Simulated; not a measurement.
# NiP2N2, HSE06: a self-consistent calculation at fixed positions

Program: an electronic-structure code (development build), plane waves with its own PAW datasets. The cell is a known structure type with other elements put in, at an estimated volume. It was generated, and needn't be a real material.

## Input

Lengths are in Å, energies in eV and positions fractional. Keys for the starting density, mixing and convergence are left out.

```yaml
crystal:
  lattice:
    - [0.0, 3.25751201, 0.0]
    - [3.25751201, 0.0, 0.0]
    - [1.62875551, 1.62875551, -5.56034835]
  atoms:
    - { symbol: Ni, position: [0.0, 0.0, 0.0], spin: 2.0 }
    - { symbol: P, position: [0.34681, 0.34681, 0.30638], spin: 0.0 }
    - { symbol: P, position: [0.65319, 0.65319, 0.69362], spin: 0.0 }
    - { symbol: "N", position: [0.14331, 0.14331, 0.71338], spin: 0.0 }
    - { symbol: "N", position: [0.85669, 0.85669, 0.28662], spin: 0.0 }
kpoints:
  mp_grid: { grid: [4, 4, 2], shift: [0, 0, 0] }
magnetization:
  spin_polarized: true
scf:
  occupations: { method: cold, width: 0.0324 }
hamiltonian:
  pseudopotentials: { kind: paw }
  xc: hse06
basis:
  ecutwfc: 420
```

## Result

The hybrid ran on the mesh above. Its free energy and density were then corrected to a 6×6×3 mesh, by adding the change that a PBE run showed between the two meshes.

- Free energy: -8109.5295 eV per cell, -1621.9059 eV per atom (its zero depends on the PAW datasets)
- Valence electrons: 38
- k-points at the start of the run: 14
- Spin: collinear
- Total spin moment of the cell: about 0.1 μB

Electrons near each atom are the smooth valence density's integral over a sphere (radii in Å: Ni 1.38, P 1.39, N 1.02). The spheres may overlap, only waves up to 11 Å⁻¹ are summed, and the values aren't ionic charges. The spin moments are the program's own, from other spheres that don't overlap.

| Atom | Electrons | Spin moment, μB |
|---|---|---|
| Ni 1 | 19.48 | 0.14 |
| P 2 | 4.09 | 0.01 |
| P 3 | 4.09 | 0.01 |
| N 4 | 5.00 | 0.03 |
| N 5 | 5.00 | 0.03 |

Long-wave Fourier components of the smooth valence density, as its integral over the cell times exp(-iG·r), in electrons:

| h k l | d, Å | Re | Im |
|---|---|---|---|
| 0 0 1 | 5.560 | 11.9 | 0.00 |
| 0 1 0 | 3.126 | 16.1 | 0.00 |
| 0 1 1 | 3.126 | 16.1 | 0.00 |
| 1 0 0 | 3.126 | 16.1 | 0.00 |
| 1 0 1 | 3.126 | 16.1 | 0.00 |
| 0 0 2 | 2.780 | 5.54 | 0.00 |
| 0 1 2 | 2.447 | 8.93 | 0.00 |
| 0 1 -1 | 2.447 | 8.92 | 0.00 |
| 1 0 2 | 2.447 | 8.93 | 0.00 |
| 1 0 -1 | 2.447 | 8.92 | 0.00 |
| 1 1 1 | 2.303 | 18.1 | 0.00 |
| 1 -1 0 | 2.303 | 18.1 | 0.00 |
| 1 1 0 | 2.128 | 9.73 | 0.00 |
| 1 -1 1 | 2.128 | 9.73 | 0.00 |

This state isn't known to be the ground state.
